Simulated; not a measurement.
# N9C3Ca2Na2, r2SCAN: a self-consistent calculation at fixed positions

Program: an electronic-structure code (development build), plane waves with its own PAW datasets. The cell is a known structure type with other elements put in, at an estimated volume. It was generated, and needn't be a real material.

## Input

Lengths are in Å, energies in eV and positions fractional. Keys for the starting density, mixing and convergence are left out.

```yaml
crystal:
  lattice:
    - [-5.079939, 0.0, 0.0]
    - [0.0, -5.65414, 3.640913]
    - [0.0, 5.65414, 3.640913]
  atoms:
    - { symbol: "N", position: [0.5, 0.879, 0.2752] }
    - { symbol: "N", position: [0.5, 0.2752, 0.879] }
    - { symbol: "N", position: [0.2747, 0.87226, 0.56374] }
    - { symbol: "N", position: [0.7253, 0.56374, 0.87226] }
    - { symbol: "N", position: [0.7253, 0.87226, 0.56374] }
    - { symbol: "N", position: [0.2747, 0.56374, 0.87226] }
    - { symbol: C, position: [0.5, 0.8768, 0.4672] }
    - { symbol: C, position: [0.5, 0.4672, 0.8768] }
    - { symbol: "N", position: [0.0, 0.0437, 0.0437] }
    - { symbol: "N", position: [0.0, 0.2116, 0.4142] }
    - { symbol: "N", position: [0.0, 0.4142, 0.2116] }
    - { symbol: C, position: [0.0, 0.2273, 0.2273] }
    - { symbol: Ca, position: [0.0, 0.21475, 0.78111] }
    - { symbol: Ca, position: [0.0, 0.78111, 0.21475] }
    - { symbol: Na, position: [0.5, 0.9293, 0.9293] }
    - { symbol: Na, position: [0.0, 0.6154, 0.6154] }
kpoints:
  mp_grid: { grid: [4, 3, 3], shift: [0.5, 0.0, 0.0] }
magnetization:
  spin_polarized: false
scf:
  occupations: { method: cold, width: 0.0171 }
  lower_state_search: "off"
hamiltonian:
  pseudopotentials: { kind: paw }
  xc: r2scan
basis:
  ecutwfc: 500
```

## Result

- Free energy: -10832.7175 eV per cell, -677.0448 eV per atom (its zero depends on the PAW datasets)
- Energy extrapolated to zero smearing: -10832.7171 eV per cell
- Valence electrons: 95
- k-points at the start of the run: 8
- Spin: not polarised

Electrons near each atom are the smooth valence density's integral over a sphere (radii in Å: N 1.02, C 1.06, Ca 1.40, Na 1.40). The spheres may overlap, only waves up to 11 Å⁻¹ are summed, and the values aren't ionic charges.

| Atom | Electrons |
|---|---|
| N 1 | 5.03 |
| N 2 | 5.03 |
| N 3 | 5.04 |
| N 4 | 5.04 |
| N 5 | 5.04 |
| N 6 | 5.04 |
| C 7 | 5.61 |
| C 8 | 5.61 |
| N 9 | 5.05 |
| N 10 | 5.04 |
| N 11 | 5.04 |
| C 12 | 5.61 |
| Ca 13 | 8.49 |
| Ca 14 | 8.49 |
| Na 15 | 8.34 |
| Na 16 | 8.50 |

Long-wave Fourier components of the smooth valence density, as its integral over the cell times exp(-iG·r), in electrons:

| h k l | d, Å | Re | Im |
|---|---|---|---|
| 0 0 1 | 6.122 | 6.43 | 8.10 |
| 0 1 0 | 6.122 | 6.43 | 8.10 |
| 0 1 -1 | 5.654 | -7.41 | 0.00 |
| 1 0 0 | 5.080 | 14.2 | 0.00 |
| 1 0 1 | 3.909 | -8.85 | -9.33 |
| 1 0 -1 | 3.909 | -8.85 | 9.33 |
| 1 1 0 | 3.909 | -8.85 | -9.33 |
| 1 -1 0 | 3.909 | -8.85 | 9.33 |
| 1 1 -1 | 3.779 | 8.24 | 0.00 |
| 1 -1 1 | 3.779 | 8.24 | 0.00 |
| 0 1 1 | 3.641 | 1.09 | -15.0 |
| 0 1 -2 | 3.348 | -2.10 | 7.85 |
| 0 2 -1 | 3.348 | -2.10 | -7.85 |
| 0 0 2 | 3.061 | -2.32 | 6.65 |

This state isn't known to be the ground state.
